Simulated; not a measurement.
# Cd2H4O4, HSE06: a self-consistent calculation at fixed positions

Program: an electronic-structure code (development build), plane waves with its own PAW datasets. The cell is strained, with displaced atoms. It was generated, and needn't be a real material.

## Input

Lengths are in Å, energies in eV and positions fractional. Keys for the starting density, mixing and convergence are left out.

```yaml
crystal:
  lattice:
    - [-0.027701, -0.057979, 3.388524]
    - [5.689824, 0.048231, 0.104881]
    - [2.874587, 5.108111, 1.660765]
  atoms:
    - { symbol: Cd, position: [0.840027, 0.847934, 0.309418] }
    - { symbol: Cd, position: [0.139371, 0.14444, 0.696384] }
    - { symbol: H, position: [0.149258, 0.667337, 0.687537] }
    - { symbol: H, position: [0.838894, 0.348422, 0.318655] }
    - { symbol: H, position: [0.854174, 0.51485, 0.992665] }
    - { symbol: O, position: [0.494862, 0.13107, 0.982075] }
    - { symbol: O, position: [0.215314, 0.592825, 0.558906] }
    - { symbol: O, position: [0.798434, 0.161863, 0.455396] }
    - { symbol: H, position: [0.251966, 0.667626, 0.999022] }
    - { symbol: O, position: [0.947347, 0.694994, 0.992362] }
kpoints:
  mp_grid: { grid: [4, 2, 2], shift: [0, 0, 0] }
magnetization:
  spin_polarized: false
scf:
  occupations: { method: fermi_dirac }
hamiltonian:
  pseudopotentials: { kind: paw }
  xc: hse06
basis:
  ecutwfc: 420
```

## Result

The hybrid ran on the mesh above. Its free energy and density were then corrected to a 6×4×4 mesh, by adding the change that a PBE run showed between the two meshes.

- Free energy: -18846.1001 eV per cell, -1884.6100 eV per atom (its zero depends on the PAW datasets)
- Valence electrons: 68
- k-points at the start of the run: 12
- Spin: not polarised

Electrons near each atom are the smooth valence density's integral over a sphere (radii in Å: Cd 1.40, H 0.66, O 0.95). The spheres may overlap, only waves up to 11 Å⁻¹ are summed, and the values aren't ionic charges.

| Atom | Electrons |
|---|---|
| Cd 1 | 18.66 |
| Cd 2 | 18.85 |
| H 3 | 0.92 |
| H 4 | 1.09 |
| H 5 | 0.80 |
| O 6 | 5.55 |
| O 7 | 5.81 |
| O 8 | 5.90 |
| H 9 | 0.85 |
| O 10 | 5.89 |

Long-wave Fourier components of the smooth valence density, as its integral over the cell times exp(-iG·r), in electrons:

| h k l | d, Å | Re | Im |
|---|---|---|---|
| 0 0 1 | 5.110 | -10.5 | 1.64 |
| 0 1 1 | 5.008 | 18.0 | 1.22 |
| 0 1 0 | 4.936 | 18.7 | 0.36 |
| 1 0 0 | 3.248 | 19.7 | 2.24 |
| 1 0 1 | 3.183 | 16.5 | 1.58 |
| 0 1 2 | 2.945 | -20.9 | 4.51 |
| 1 1 1 | 2.924 | 12.1 | 2.45 |
| 0 1 -1 | 2.901 | -20.5 | 3.37 |
| 1 -1 0 | 2.897 | 15.6 | -0.57 |
| 0 2 1 | 2.845 | 24.8 | 1.79 |
| 1 -1 -1 | 2.562 | -6.64 | -12.5 |
| 1 1 0 | 2.561 | -6.70 | 9.99 |
| 0 0 2 | 2.555 | -3.75 | 1.44 |
| 1 1 2 | 2.516 | -8.82 | 9.02 |

This state isn't known to be the ground state.
